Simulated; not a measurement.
# Co2Sb2Se2, PBE +U with spin-orbit coupling: a self-consistent calculation at fixed positions

Program: an electronic-structure code (development build), plane waves with its own PAW datasets. The cell is a known structure type with other elements put in, then strained and with its atoms displaced. It was generated, and needn't be a real material.

## Input

Lengths are in Å, energies in eV and positions fractional. Keys for the starting density, mixing and convergence are left out.

```yaml
crystal:
  lattice:
    - [5.099291, 0.02071, -0.014676]
    - [0.024871, 6.150249, 0.018679]
    - [-0.010866, 0.011516, 3.794003]
  atoms:
    - { symbol: Co, position: [0.27997, 0.997613, 0.003347], spin: 3, spin_axis: [0.99999, 0.00406, -0.00288] }
    - { symbol: Co, position: [0.706728, 0.491965, 0.513354], spin: 3, spin_axis: [0.99999, 0.00406, -0.00288] }
    - { symbol: Sb, position: [0.038856, 0.370202, 0.004277] }
    - { symbol: Sb, position: [0.982335, 0.870589, 0.532121] }
    - { symbol: Se, position: [0.432727, 0.625142, 0.983903] }
    - { symbol: Se, position: [0.544137, 0.141419, 0.500008] }
kpoints:
  mp_grid: { grid: [4, 3, 5], shift: [0.0, 0.0, 0.5] }
magnetization:
  noncollinear: true
  spin_orbit: true
scf:
  occupations: { method: fermi_dirac }
hamiltonian:
  pseudopotentials: { kind: paw_fr }
  xc: pbe
  hubbard:
    projectors: all-electron-ortho-atomic
    sites: [{ species: Co, l: d, u_eff: 3.13 }]
basis:
  ecutwfc: 420
```

## Result

- Free energy: -34162.4083 eV per cell, -5693.7347 eV per atom (its zero depends on the PAW datasets)
- Energy extrapolated to zero smearing: -34162.3742 eV per cell
- Valence electrons: 96
- k-points at the start of the run: 60
- Spin: spinor wavefunctions
- Total spin moment of the cell: about (0.3, -0.2, 0.0) μB

Electrons near each atom are the smooth valence density's integral over a sphere (radii in Å: Co 1.39, Sb 1.40, Se 1.40). The spheres may overlap, only waves up to 11 Å⁻¹ are summed, and the values aren't ionic charges. The spin moments are the program's own, under a smooth weight round each atom that overlaps its neighbours', so an atom can show some of a neighbour's spin and they needn't add up to the total.

| Atom | Electrons | Spin moment (x, y, z), μB |
|---|---|---|
| Co 1 | 16.86 | -0.67, -0.03, 0.05 |
| Co 2 | 16.77 | 1.02, -0.24, -0.04 |
| Sb 3 | 13.12 | -0.05, 0.02, 0.00 |
| Sb 4 | 13.08 | 0.04, 0.01, 0.00 |
| Se 5 | 15.13 | -0.01, 0.01, 0.00 |
| Se 6 | 15.09 | 0.01, 0.01, 0.00 |

Eigenvalues of the Hubbard occupation matrices (spin and orbital together):

- Co 1 3d: 0.37 0.47 0.73 0.77 0.90 0.93 0.95 0.95 0.96 0.96
- Co 2 3d: 0.28 0.33 0.80 0.85 0.91 0.93 0.95 0.96 0.96 0.97

Long-wave Fourier components of the smooth valence density, as its integral over the cell times exp(-iG·r), in electrons:

| h k l | d, Å | Re | Im |
|---|---|---|---|
| 0 1 0 | 6.150 | -1.02 | -1.57 |
| 1 0 0 | 5.099 | -8.90 | -3.74 |
| 1 1 0 | 3.941 | 6.28 | -17.6 |
| 1 -1 0 | 3.910 | -2.63 | -20.7 |
| 0 0 1 | 3.794 | 0.22 | 3.94 |
| 0 1 1 | 3.238 | -4.01 | 3.45 |
| 0 1 -1 | 3.220 | 0.59 | 4.89 |
| 0 2 0 | 3.075 | 22.3 | -2.13 |
| 1 0 -1 | 3.052 | 2.71 | -35.7 |
| 1 0 1 | 3.035 | 0.52 | -35.0 |
| 1 -1 -1 | 2.734 | -4.18 | 25.5 |
| 1 1 -1 | 2.734 | -3.65 | -26.7 |
| 1 1 1 | 2.732 | -4.30 | -21.7 |
| 1 -1 1 | 2.712 | -2.06 | 29.2 |

This state isn't known to be the ground state.
